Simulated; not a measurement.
# Ru4S8Bi2Sb2, PBE: a self-consistent calculation at fixed positions

Program: an electronic-structure code (development build), plane waves with its own PAW datasets. The cell is a stack of two films. It was generated, and needn't be a real material.

## Input

Lengths are in Å, energies in eV and positions fractional. Keys for the starting density, mixing and convergence are left out.

```yaml
crystal:
  lattice:
    - [5.253194, -0.014511, -0.004427]
    - [0.014511, -5.325211, -0.040708]
    - [-0.009289, 0.085415, 11.208627]
  atoms:
    - { symbol: Ru, position: [0.21501, 0.888201, 0.400821] }
    - { symbol: Ru, position: [0.244697, 0.321723, 0.119325] }
    - { symbol: Ru, position: [0.753484, 0.324295, 0.39527] }
    - { symbol: Ru, position: [0.764437, 0.82744, 0.144676] }
    - { symbol: S, position: [0.601421, 0.206615, 0.089759] }
    - { symbol: S, position: [0.834416, 0.968826, 0.361378] }
    - { symbol: S, position: [0.318903, 0.752248, 0.213655] }
    - { symbol: S, position: [0.107182, 0.422491, 0.46758] }
    - { symbol: S, position: [0.864141, 0.395214, 0.209127] }
    - { symbol: S, position: [0.644241, 0.703368, 0.466909] }
    - { symbol: S, position: [0.15158, 0.954171, 0.084924] }
    - { symbol: S, position: [0.301351, 0.268139, 0.343828] }
    - { symbol: Bi, position: [0.423506, 0.372755, 0.643186] }
    - { symbol: Bi, position: [0.841903, 0.969218, 0.744168] }
    - { symbol: Sb, position: [0.918063, 0.437511, 0.886107] }
    - { symbol: Sb, position: [0.373512, 0.938567, 0.90151] }
kpoints:
  mp_grid: { grid: [4, 4, 2], shift: [0.0, 0.0, 0.0] }
magnetization:
  spin_polarized: false
scf:
  occupations: { method: fermi_dirac }
  lower_state_search: "off"
hamiltonian:
  pseudopotentials: { kind: paw }
  xc: pbe
basis:
  ecutwfc: 420
```

## Result

- Free energy: -68486.5572 eV per cell, -4280.4098 eV per atom (its zero depends on the PAW datasets)
- Energy extrapolated to zero smearing: -68486.4352 eV per cell
- Valence electrons: 172
- k-points at the start of the run: 20
- Spin: not polarised

Electrons near each atom are the smooth valence density's integral over a sphere (radii in Å: Ru 1.40, S 1.32, Bi 1.40, Sb 1.40). The spheres may overlap, only waves up to 11 Å⁻¹ are summed, and the values aren't ionic charges.

| Atom | Electrons |
|---|---|
| Ru 1 | 15.67 |
| Ru 2 | 16.04 |
| Ru 3 | 16.30 |
| Ru 4 | 15.33 |
| S 5 | 6.09 |
| S 6 | 6.43 |
| S 7 | 5.75 |
| S 8 | 6.10 |
| S 9 | 5.83 |
| S 10 | 5.65 |
| S 11 | 6.29 |
| S 12 | 6.03 |
| Bi 13 | 12.76 |
| Bi 14 | 12.77 |
| Sb 15 | 12.93 |
| Sb 16 | 13.07 |

Long-wave Fourier components of the smooth valence density, as its integral over the cell times exp(-iG·r), in electrons:

| h k l | d, Å | Re | Im |
|---|---|---|---|
| 0 0 1 | 11.208 | 3.69 | -26.1 |
| 0 0 2 | 5.604 | -1.61 | 10.9 |
| 0 1 0 | 5.325 | 8.76 | -12.5 |
| 1 0 0 | 5.253 | 4.58 | 0.83 |
| 0 1 -1 | 4.838 | 6.41 | 3.96 |
| 0 1 1 | 4.781 | 8.48 | 3.24 |
| 1 0 -1 | 4.760 | 7.55 | 0.96 |
| 1 0 1 | 4.754 | 0.00 | -6.69 |
| 0 1 -2 | 3.890 | -2.42 | -10.1 |
| 1 0 -2 | 3.836 | -0.63 | -24.5 |
| 0 1 2 | 3.831 | -10.2 | 4.97 |
| 1 0 2 | 3.829 | -7.80 | 0.98 |
| 1 1 0 | 3.750 | -5.30 | -2.29 |
| 0 0 3 | 3.736 | -12.9 | -29.9 |

This state isn't known to be the ground state.
